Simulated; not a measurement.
# Nb2P2, a composed functional: a self-consistent calculation at fixed positions

Program: an electronic-structure code (development build), plane waves with its own PAW datasets. The cell is strained, with displaced atoms. It was generated, and needn't be a real material.

## Input

Lengths are in Å, energies in eV and positions fractional. Keys for the starting density, mixing and convergence are left out.

```yaml
crystal:
  lattice:
    - [-0.024981, 3.400303, -0.002861]
    - [3.429619, -0.024981, -0.009304]
    - [1.71824, 1.692556, -5.863553]
  atoms:
    - { symbol: Nb, position: [0.000562, 0.04679, 0.009033] }
    - { symbol: Nb, position: [0.763051, 0.275698, 0.482064] }
    - { symbol: P, position: [0.494382, 0.507801, 0.990289] }
    - { symbol: P, position: [0.277462, 0.779081, 0.481638] }
kpoints:
  mp_grid: { grid: [4, 4, 2], shift: [0, 0, 0] }
magnetization:
  spin_polarized: false
scf:
  occupations: { method: cold, width: 0.0422 }
hamiltonian:
  pseudopotentials: { kind: paw }
  xc:
    exchange: pbe
    correlation: pbe
    exx: { coeff: 0.162, omega: 0.282 }
basis:
  ecutwfc: 420
```

## Result

The hybrid ran on the mesh above. Its free energy and density were then corrected to a 6×6×3 mesh, by adding the change that a PBE run showed between the two meshes.

- Free energy: -10620.2253 eV per cell, -2655.0563 eV per atom (its zero depends on the PAW datasets)
- Valence electrons: 36
- k-points at the start of the run: 20
- Spin: not polarised

Electrons near each atom are the smooth valence density's integral over a sphere (radii in Å: Nb 1.40, P 1.39). The spheres may overlap, only waves up to 11 Å⁻¹ are summed, and the values aren't ionic charges.

| Atom | Electrons |
|---|---|
| Nb 1 | 11.56 |
| Nb 2 | 11.51 |
| P 3 | 5.02 |
| P 4 | 4.97 |

Long-wave Fourier components of the smooth valence density, as its integral over the cell times exp(-iG·r), in electrons:

| h k l | d, Å | Re | Im |
|---|---|---|---|
| 0 0 1 | 5.857 | 0.07 | -2.03 |
| 0 1 1 | 3.296 | 5.06 | 2.66 |
| 0 1 0 | 3.286 | 4.18 | -7.38 |
| 1 0 1 | 3.267 | 5.68 | -5.97 |
| 1 0 0 | 3.264 | 5.54 | 5.19 |
| 0 0 2 | 2.929 | 16.3 | 1.32 |
| 0 1 2 | 2.584 | 4.23 | -6.73 |
| 0 1 -1 | 2.570 | 5.39 | 2.97 |
| 1 0 2 | 2.566 | 3.57 | 3.44 |
| 1 0 -1 | 2.562 | 3.60 | -3.98 |
| 1 -1 0 | 2.432 | -0.20 | 1.12 |
| 1 1 1 | 2.397 | -0.25 | -0.81 |
| 1 -1 -1 | 2.248 | 10.1 | 1.32 |
| 1 -1 1 | 2.244 | 10.1 | 2.07 |

This state isn't known to be the ground state.
